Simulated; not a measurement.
# BiI4, PBE: a self-consistent calculation at fixed positions

Program: an electronic-structure code (development build), plane waves with its own PAW datasets. The system is an isolated atom, molecule or cluster in a periodic box.

## Input

Lengths are in Å, energies in eV and positions fractional. Keys for the starting density, mixing and convergence are left out.

```yaml
crystal:
  lattice:
    - [15.568392, 0.0, 0.0]
    - [0.0, 15.568392, 0.0]
    - [0.0, 0.0, 15.568392]
  atoms:
    - { symbol: Bi, position: [0.5, 0.5, 0.5] }
    - { symbol: I, position: [0.673432836, 0.5, 0.5] }
    - { symbol: I, position: [0.5, 0.673432836, 0.5] }
    - { symbol: I, position: [0.326567164, 0.5, 0.5] }
    - { symbol: I, position: [0.5, 0.326567164, 0.5] }
kpoints:
  mp_grid: { grid: [1, 1, 1], shift: [0.0, 0.0, 0.0] }
magnetization:
  spin_polarized: true
scf:
  occupations: { method: fermi_dirac }
hamiltonian:
  pseudopotentials: { kind: paw }
  xc: pbe
basis:
  ecutwfc: 420
```

## Result

- Free energy: -42446.9354 eV per cell, -8489.3871 eV per atom (its zero depends on the PAW datasets)
- Energy extrapolated to zero smearing: -42446.8447 eV per cell
- Valence electrons: 83
- k-points at the start of the run: 1
- Spin: collinear, with every site's spin moment under 0.01 μB

Electrons near each atom are the smooth valence density's integral over a sphere (radii in Å: Bi 1.40, I 1.40). The spheres may overlap, only waves up to 11 Å⁻¹ are summed, and the values aren't ionic charges.

| Atom | Electrons |
|---|---|
| Bi 1 | 12.88 |
| I 2 | 15.10 |
| I 3 | 15.10 |
| I 4 | 15.10 |
| I 5 | 15.10 |

Long-wave Fourier components of the smooth valence density, as its integral over the cell times exp(-iG·r), in electrons:

| h k l | d, Å | Re | Im |
|---|---|---|---|
| 0 0 1 | 15.568 | -81.0 | 0.00 |
| 0 1 0 | 15.568 | -63.0 | 0.00 |
| 1 0 0 | 15.568 | -63.0 | 0.00 |
| 0 1 1 | 11.008 | 61.6 | 0.00 |
| 0 1 -1 | 11.008 | 61.6 | 0.00 |
| 1 0 1 | 11.008 | 61.6 | 0.00 |
| 1 0 -1 | 11.008 | 61.6 | 0.00 |
| 1 1 0 | 11.008 | 44.0 | 0.00 |
| 1 -1 0 | 11.008 | 44.0 | 0.00 |
| 1 1 1 | 8.988 | -43.0 | 0.00 |
| 1 1 -1 | 8.988 | -43.0 | 0.00 |
| 1 -1 1 | 8.988 | -43.0 | 0.00 |
| 1 -1 -1 | 8.988 | -43.0 | 0.00 |
| 0 0 2 | 7.784 | 75.5 | 0.00 |

This state isn't known to be the ground state.
